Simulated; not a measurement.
# LuBr3, HSE06: a self-consistent calculation at fixed positions

Program: an electronic-structure code (development build), plane waves with its own PAW datasets. The system is an isolated atom, molecule or cluster in a periodic box.

## Input

Lengths are in Å, energies in eV and positions fractional. Keys for the starting density, mixing and convergence are left out.

```yaml
crystal:
  lattice:
    - [11.808651, 0.0, 0.0]
    - [0.0, 14.261194, 0.0]
    - [0.0, 0.0, 14.516312]
  atoms:
    - { symbol: Lu, position: [0.588288386, 0.491943059, 0.469330654] }
    - { symbol: Br, position: [0.581618951, 0.408253792, 0.665083074] }
    - { symbol: Br, position: [0.411711614, 0.659091756, 0.468827477] }
    - { symbol: Br, position: [0.48946077, 0.340908244, 0.334916926] }
kpoints:
  mp_grid: { grid: [1, 1, 1], shift: [0, 0, 0] }
magnetization:
  spin_polarized: false
scf:
  occupations: { method: fermi_dirac, width: 0.0835 }
hamiltonian:
  pseudopotentials: { kind: paw }
  xc: hse06
basis:
  ecutwfc: 420
```

## Result

- Free energy: -23089.3698 eV per cell, -5772.3424 eV per atom (its zero depends on the PAW datasets)
- Valence electrons: 46
- k-points at the start of the run: 1
- Spin: not polarised

Electrons near each atom are the smooth valence density's integral over a sphere (radii in Å: Lu 1.40, Br 1.40). The spheres may overlap, only waves up to 11 Å⁻¹ are summed, and the values aren't ionic charges.

| Atom | Electrons |
|---|---|
| Lu 1 | 22.35 |
| Br 2 | 5.96 |
| Br 3 | 5.95 |
| Br 4 | 5.95 |

Long-wave Fourier components of the smooth valence density, as its integral over the cell times exp(-iG·r), in electrons:

| h k l | d, Å | Re | Im |
|---|---|---|---|
| 0 0 1 | 14.516 | -37.2 | -5.83 |
| 0 1 0 | 14.261 | -37.0 | -5.05 |
| 1 0 0 | 11.809 | -38.7 | 11.5 |
| 0 1 1 | 10.173 | 30.1 | 3.80 |
| 0 1 -1 | 10.173 | 31.8 | -2.95 |
| 1 0 1 | 9.161 | 29.5 | -4.17 |
| 1 0 -1 | 9.161 | 32.7 | -15.3 |
| 1 1 0 | 9.095 | 36.0 | -7.57 |
| 1 -1 0 | 9.095 | 26.0 | -17.4 |
| 1 1 1 | 7.707 | -28.0 | 7.96 |
| 1 1 -1 | 7.707 | -31.8 | 12.3 |
| 1 -1 1 | 7.707 | -22.5 | 7.39 |
| 1 -1 -1 | 7.707 | -21.1 | 15.9 |
| 0 0 2 | 7.258 | 20.4 | 10.6 |

This state isn't known to be the ground state.
